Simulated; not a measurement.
# CrNdO3, a composed functional +U: a self-consistent calculation at fixed positions

Program: an electronic-structure code (development build), plane waves with its own PAW datasets. The cell is a known structure type with other elements put in, at an estimated volume. It was generated, and needn't be a real material.

## Input

Lengths are in Å, energies in eV and positions fractional. Keys for the starting density, mixing and convergence are left out.

```yaml
crystal:
  lattice:
    - [3.89401547, 0.0, 0.0]
    - [0.0, 3.89401547, 0.0]
    - [0.0, 0.0, 3.89401547]
  atoms:
    - { symbol: Cr, position: [0.5, 0.5, 0.5] }
    - { symbol: Nd, position: [0.0, 0.0, 0.0] }
    - { symbol: O, position: [0.5, 0.5, 0.0] }
    - { symbol: O, position: [0.0, 0.5, 0.5] }
    - { symbol: O, position: [0.5, 0.0, 0.5] }
kpoints:
  mp_grid: { grid: [5, 5, 5], shift: [0.5, 0.5, 0.5] }
magnetization:
  spin_polarized: false
scf:
  occupations: { method: gaussian, width: 0.1805 }
hamiltonian:
  pseudopotentials: { kind: paw }
  xc:
    exchange: { pbe: { weight: 1.0, kappa: 0.486, mu: 0.2181 } }
    correlation: pbesol
  hubbard:
    projectors: all-electron-ortho-atomic
    sites:
      - { species: Cr, l: d, u_eff: 1.52 }
      - { species: Nd, l: f, u_eff: 4.03 }
basis:
  ecutwfc: 420
```

## Result

- Free energy: -12404.9532 eV per cell, -2480.9906 eV per atom (its zero depends on the PAW datasets)
- Energy extrapolated to zero smearing: -12404.8860 eV per cell
- Valence electrons: 46
- k-points at the start of the run: 63 (the crystal's symmetry wasn't imposed)
- Spin: not polarised

Electrons near each atom are the smooth valence density's integral over a sphere (radii in Å: Cr 1.40, Nd 1.40, O 0.95). The spheres may overlap, only waves up to 11 Å⁻¹ are summed, and the values aren't ionic charges.

| Atom | Electrons |
|---|---|
| Cr 1 | 14.47 |
| Nd 2 | 11.41 |
| O 3 | 5.69 |
| O 4 | 5.69 |
| O 5 | 5.69 |

Eigenvalues of the Hubbard occupation matrices (for one spin):

- Cr 1 3d: 0.30 0.30 0.56 0.56 0.56
- Nd 2 4f: 0.01 0.01 0.01 0.02 0.02 0.69 0.99

Long-wave Fourier components of the smooth valence density, as the integral over the cell of the density times exp(-iG·r), in electrons:

| h k l | d, Å | Re | Im |
|---|---|---|---|
| 0 0 1 | 3.894 | -7.23 | 0.00 |
| 0 1 0 | 3.894 | -7.23 | 0.00 |
| 1 0 0 | 3.894 | -7.23 | 0.00 |
| 0 1 1 | 2.753 | 10.4 | 0.00 |
| 0 1 -1 | 2.753 | 10.4 | 0.00 |
| 1 0 1 | 2.753 | 10.4 | 0.00 |
| 1 0 -1 | 2.753 | 10.4 | 0.00 |
| 1 1 0 | 2.753 | 10.4 | 0.00 |
| 1 -1 0 | 2.753 | 10.4 | 0.00 |
| 1 1 1 | 2.248 | 7.38 | 0.00 |
| 1 1 -1 | 2.248 | 7.31 | 0.00 |
| 1 -1 1 | 2.248 | 7.31 | 0.00 |
| 1 -1 -1 | 2.248 | 7.31 | 0.00 |
| 0 0 2 | 1.947 | 18.0 | 0.00 |

This state isn't known to be the ground state. Spin polarisation was switched off, and a magnetic state may lie much lower.
